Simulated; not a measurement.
# Ge2Pt2La, BLYP: a self-consistent calculation at fixed positions

Program: an electronic-structure code (development build), plane waves with its own PAW datasets. The cell is a known structure type with other elements put in, at an estimated volume. It was generated, and needn't be a real material.

## Input

Lengths are in Å, energies in eV and positions fractional. Keys for the starting density, mixing and convergence are left out.

```yaml
crystal:
  lattice:
    - [0.0, 4.327874, 0.0]
    - [4.327874, 0.0, 0.0]
    - [2.163937, 2.163937, -4.960837]
  atoms:
    - { symbol: Ge, position: [0.375, 0.375, 0.25] }
    - { symbol: Ge, position: [0.625, 0.625, 0.75] }
    - { symbol: Pt, position: [0.75, 0.25, 0.5] }
    - { symbol: Pt, position: [0.25, 0.75, 0.5] }
    - { symbol: La, position: [0.0, 0.0, 0.0] }
kpoints:
  mp_grid: { grid: [5, 5, 4], shift: [0.0, 0.0, 0.5] }
magnetization:
  spin_polarized: false
scf:
  occupations: { method: fermi_dirac, width: 0.0232 }
  lower_state_search: "off"
hamiltonian:
  pseudopotentials: { kind: paw }
  xc: blyp
basis:
  ecutwfc: 420
```

## Result

- Free energy: -39980.8525 eV per cell, -7996.1705 eV per atom (its zero depends on the PAW datasets)
- Energy extrapolated to zero smearing: -39980.8507 eV per cell
- Valence electrons: 75
- k-points at the start of the run: 30
- Spin: not polarised

Electrons near each atom are the smooth valence density's integral over a sphere (radii in Å: Ge 1.40, Pt 1.40, La 1.40). The spheres may overlap, only waves up to 11 Å⁻¹ are summed, and the values aren't ionic charges.

| Atom | Electrons |
|---|---|
| Ge 1 | 13.42 |
| Ge 2 | 13.42 |
| Pt 3 | 17.27 |
| Pt 4 | 17.27 |
| La 5 | 8.23 |

Long-wave Fourier components of the smooth valence density, as its integral over the cell times exp(-iG·r), in electrons:

| h k l | d, Å | Re | Im |
|---|---|---|---|
| 0 0 1 | 4.961 | -22.3 | 0.00 |
| 0 1 0 | 3.967 | -9.79 | 0.00 |
| 0 1 1 | 3.967 | -9.79 | 0.00 |
| 1 0 0 | 3.967 | -9.79 | 0.00 |
| 1 0 1 | 3.967 | -9.79 | 0.00 |
| 1 1 1 | 3.060 | 1.46 | 0.00 |
| 1 -1 0 | 3.060 | 1.46 | 0.00 |
| 0 1 2 | 2.628 | 15.7 | 0.00 |
| 0 1 -1 | 2.628 | 15.7 | 0.00 |
| 1 0 2 | 2.628 | 15.7 | 0.00 |
| 1 0 -1 | 2.628 | 15.7 | 0.00 |
| 1 1 0 | 2.605 | 21.8 | 0.00 |
| 1 1 2 | 2.605 | 21.9 | 0.00 |
| 1 -1 1 | 2.605 | 21.8 | 0.00 |

This state isn't known to be the ground state.
